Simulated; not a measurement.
# Ca5Te5, PBE: a self-consistent calculation at fixed positions

Program: an electronic-structure code (development build), plane waves with its own PAW datasets. The cell is a slab in vacuum. It was generated, and needn't be a real material.

## Input

Lengths are in Å, energies in eV and positions fractional. Keys for the starting density, mixing and convergence are left out.

```yaml
crystal:
  lattice:
    - [4.552461, 0.0, 0.0]
    - [2.282127, -3.931842, 0.0]
    - [0.0, 0.0, 34.13623477]
  atoms:
    - { symbol: Ca, position: [0.664532, 0.889253, 0.30894816] }
    - { symbol: Ca, position: [0.385783, 0.490809, 0.42392452] }
    - { symbol: Ca, position: [0.07124, 0.07912, 0.53127949] }
    - { symbol: Ca, position: [0.810226, 0.634613, 0.64232666] }
    - { symbol: Ca, position: [0.459627, 0.408365, 0.75099773] }
    - { symbol: Te, position: [0.413731, 0.41215, 0.24900227] }
    - { symbol: Te, position: [0.094976, 0.074177, 0.35424159] }
    - { symbol: Te, position: [0.782, 0.783982, 0.48945515] }
    - { symbol: Te, position: [0.529757, 0.301837, 0.58542708] }
    - { symbol: Te, position: [0.079591, 0.998539, 0.7013228] }
kpoints:
  mp_grid: { grid: [5, 5, 1], shift: [0.0, 0.5, 0.0] }
magnetization:
  spin_polarized: false
scf:
  occupations: { method: fermi_dirac, width: 0.1094 }
  lower_state_search: "off"
hamiltonian:
  pseudopotentials: { kind: paw }
  xc: pbe
efield:
  axis: 3
  dipole_correction: true
basis:
  ecutwfc: 420
```

## Result

- Free energy: -43994.9859 eV per cell, -4399.4986 eV per atom (its zero depends on the PAW datasets)
- Energy extrapolated to zero smearing: -43994.8830 eV per cell
- Valence electrons: 130
- k-points at the start of the run: 13
- Spin: not polarised

Electrons near each atom are the smooth valence density's integral over a sphere (radii in Å: Ca 1.40, Te 1.40). The spheres may overlap, only waves up to 11 Å⁻¹ are summed, and the values aren't ionic charges.

| Atom | Electrons |
|---|---|
| Ca 1 | 8.51 |
| Ca 2 | 8.26 |
| Ca 3 | 8.55 |
| Ca 4 | 8.34 |
| Ca 5 | 8.37 |
| Te 6 | 13.98 |
| Te 7 | 14.22 |
| Te 8 | 14.27 |
| Te 9 | 14.24 |
| Te 10 | 14.24 |

Long-wave Fourier components of the smooth valence density, as its integral over the cell times exp(-iG·r), in electrons:

| h k l | d, Å | Re | Im |
|---|---|---|---|
| 0 0 1 | 34.136 | -72.2 | -0.52 |
| 0 0 2 | 17.068 | -14.0 | -4.42 |
| 0 0 3 | 11.379 | 19.2 | 7.38 |
| 0 0 4 | 8.534 | 18.2 | -5.01 |
| 0 0 5 | 6.827 | -17.1 | 6.21 |
| 0 0 6 | 5.689 | -4.21 | -9.26 |
| 0 0 7 | 4.877 | -1.46 | -0.37 |
| 0 0 8 | 4.267 | 13.6 | 17.5 |
| 1 1 0 | 3.942 | 16.8 | 13.5 |
| 1 0 0 | 3.937 | -5.52 | -1.38 |
| 0 1 0 | 3.932 | 5.33 | -8.60 |
| 1 1 1 | 3.916 | 2.06 | 4.05 |
| 1 1 -1 | 3.916 | -7.41 | -11.3 |
| 1 0 1 | 3.911 | -8.75 | 1.41 |

This state isn't known to be the ground state.
